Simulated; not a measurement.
# Cs2Cl2O6, r2SCAN with spin-orbit coupling: a self-consistent calculation at fixed positions

Program: an electronic-structure code (development build), plane waves with its own PAW datasets. The cell is strained, with displaced atoms. It was generated, and needn't be a real material.

## Input

Lengths are in Å, energies in eV and positions fractional. Keys for the starting density, mixing and convergence are left out.

```yaml
crystal:
  lattice:
    - [6.52605, 3.708605, 5.736452]
    - [-3.22204, 1.845794, 2.826113]
    - [0.013124, -3.770258, 2.89446]
  atoms:
    - { symbol: Cs, position: [0.988718, 0.010415, 0.013481] }
    - { symbol: Cs, position: [0.509854, 0.974882, 0.005467] }
    - { symbol: Cl, position: [0.218165, 0.449718, 0.45985] }
    - { symbol: Cl, position: [0.733479, 0.463456, 0.478133] }
    - { symbol: O, position: [0.261028, 0.161131, 0.530019] }
    - { symbol: O, position: [0.763686, 0.131362, 0.513576] }
    - { symbol: O, position: [0.255528, 0.518187, 0.159177] }
    - { symbol: O, position: [0.760856, 0.523201, 0.128638] }
    - { symbol: O, position: [0.074559, 0.527184, 0.521508] }
    - { symbol: O, position: [0.563107, 0.511299, 0.535604] }
kpoints:
  mp_grid: { grid: [2, 4, 4], shift: [0.0, 0.5, 0.0] }
magnetization:
  noncollinear: true
  spin_orbit: true
scf:
  occupations: { method: fermi_dirac, width: 0.0136 }
hamiltonian:
  pseudopotentials: { kind: paw_fr }
  xc: r2scan
basis:
  ecutwfc: 500
```

## Result

- Free energy: -16914.8414 eV per cell, -1691.4841 eV per atom (its zero depends on the PAW datasets)
- Energy extrapolated to zero smearing: -16914.8414 eV per cell
- Valence electrons: 68
- k-points at the start of the run: 16
- Spin: spinor wavefunctions, with every site's spin moment under 0.01 μB

Electrons near each atom are the smooth valence density's integral over a sphere (radii in Å: Cs 1.40, Cl 1.28, O 0.95). The spheres may overlap, only waves up to 11 Å⁻¹ are summed, and the values aren't ionic charges.

| Atom | Electrons |
|---|---|
| Cs 1 | 6.68 |
| Cs 2 | 6.68 |
| Cl 3 | 9.90 |
| Cl 4 | 7.58 |
| O 5 | 6.03 |
| O 6 | 5.75 |
| O 7 | 5.93 |
| O 8 | 5.62 |
| O 9 | 6.06 |
| O 10 | 5.66 |

Long-wave Fourier components of the smooth valence density, as its integral over the cell times exp(-iG·r), in electrons:

| h k l | d, Å | Re | Im |
|---|---|---|---|
| 1 0 0 | 9.421 | 0.69 | 0.64 |
| 0 0 1 | 4.739 | -13.1 | -7.56 |
| 2 0 0 | 4.711 | -12.8 | -8.13 |
| 0 1 0 | 4.655 | -13.4 | -7.81 |
| 1 0 1 | 4.335 | -0.92 | 0.73 |
| 1 1 0 | 4.247 | -1.03 | 0.91 |
| 1 0 -1 | 4.138 | 0.32 | 2.64 |
| 1 -1 0 | 4.104 | 0.60 | 2.46 |
| 2 0 1 | 3.442 | 13.3 | 16.6 |
| 0 1 1 | 3.408 | 13.6 | 16.6 |
| 2 1 0 | 3.385 | 13.1 | 18.2 |
| 1 1 1 | 3.283 | 1.37 | -1.91 |
| 2 0 -1 | 3.248 | 9.32 | 0.24 |
| 2 -1 0 | 3.242 | 9.30 | 0.15 |

This state isn't known to be the ground state.
